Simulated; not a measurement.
# Li12P4, a composed functional: a self-consistent calculation at fixed positions

Program: an electronic-structure code (development build), plane waves with its own PAW datasets. The cell is a slab in vacuum. It was generated, and needn't be a real material.

## Input

Lengths are in Å, energies in eV and positions fractional. Keys for the starting density, mixing and convergence are left out.

```yaml
crystal:
  lattice:
    - [4.268987, 0.0, 0.0]
    - [2.136287, -3.701612, 0.0]
    - [0.0, 0.0, 30.99869639]
  atoms:
    - { symbol: Li, position: [0.049687, 0.953428, 0.47788251] }
    - { symbol: Li, position: [0.006523, 0.036833, 0.72579492] }
    - { symbol: Li, position: [0.044639, 0.017265, 0.35679062] }
    - { symbol: Li, position: [0.995743, 0.038169, 0.59760419] }
    - { symbol: Li, position: [0.706757, 0.641836, 0.31195286] }
    - { symbol: Li, position: [0.758965, 0.603503, 0.5582313] }
    - { symbol: Li, position: [0.333675, 0.376215, 0.43359176] }
    - { symbol: Li, position: [0.305926, 0.361406, 0.68692036] }
    - { symbol: Li, position: [0.687737, 0.670828, 0.39205026] }
    - { symbol: Li, position: [0.698147, 0.680415, 0.64115939] }
    - { symbol: Li, position: [0.27937, 0.422389, 0.27420508] }
    - { symbol: Li, position: [0.364994, 0.349991, 0.51541166] }
    - { symbol: P, position: [0.726239, 0.669439, 0.48108761] }
    - { symbol: P, position: [0.696824, 0.596213, 0.7252957] }
    - { symbol: P, position: [0.353725, 0.276776, 0.34656546] }
    - { symbol: P, position: [0.357788, 0.320301, 0.60308323] }
kpoints:
  mp_grid: { grid: [5, 5, 1], shift: [0.0, 0.0, 0.0] }
magnetization:
  spin_polarized: false
scf:
  occupations: { method: fermi_dirac }
hamiltonian:
  pseudopotentials: { kind: paw }
  xc:
    exchange: { pbe: { weight: 1.0, kappa: 0.626, mu: 0.1287 } }
    correlation: { lyp: 1.0 }
efield:
  axis: 3
  dipole_correction: true
basis:
  ecutwfc: 420
```

## Result

- Free energy: -5393.6108 eV per cell, -337.1007 eV per atom (its zero depends on the PAW datasets)
- Energy extrapolated to zero smearing: -5393.5086 eV per cell
- Valence electrons: 56
- k-points at the start of the run: 13
- Spin: not polarised

Electrons near each atom are the smooth valence density's integral over a sphere (radii in Å: Li 1.40, P 1.39). The spheres may overlap, only waves up to 11 Å⁻¹ are summed, and the values aren't ionic charges.

| Atom | Electrons |
|---|---|
| Li 1 | 2.98 |
| Li 2 | 3.00 |
| Li 3 | 3.04 |
| Li 4 | 2.94 |
| Li 5 | 2.71 |
| Li 6 | 2.82 |
| Li 7 | 2.66 |
| Li 8 | 2.74 |
| Li 9 | 2.68 |
| Li 10 | 2.73 |
| Li 11 | 2.61 |
| Li 12 | 2.77 |
| P 13 | 4.50 |
| P 14 | 4.29 |
| P 15 | 4.54 |
| P 16 | 4.46 |

Long-wave Fourier components of the smooth valence density, as its integral over the cell times exp(-iG·r), in electrons:

| h k l | d, Å | Re | Im |
|---|---|---|---|
| 0 0 1 | 30.999 | -35.5 | 2.80 |
| 0 0 2 | 15.499 | 0.19 | 0.04 |
| 0 0 3 | 10.333 | 11.2 | -2.75 |
| 0 0 4 | 7.750 | 0.14 | -0.98 |
| 0 0 5 | 6.200 | -6.85 | 4.91 |
| 0 0 6 | 5.166 | 1.48 | -0.30 |
| 0 0 7 | 4.428 | 1.29 | -8.58 |
| 0 0 8 | 3.875 | 4.15 | 10.8 |
| 0 1 0 | 3.702 | -7.71 | -1.08 |
| 1 1 0 | 3.699 | -5.95 | -0.23 |
| 1 0 0 | 3.697 | -1.90 | 0.36 |
| 0 1 1 | 3.675 | 3.95 | 0.71 |
| 0 1 -1 | 3.675 | 4.74 | -0.06 |
| 1 1 1 | 3.673 | 6.76 | 1.15 |

This state isn't known to be the ground state.
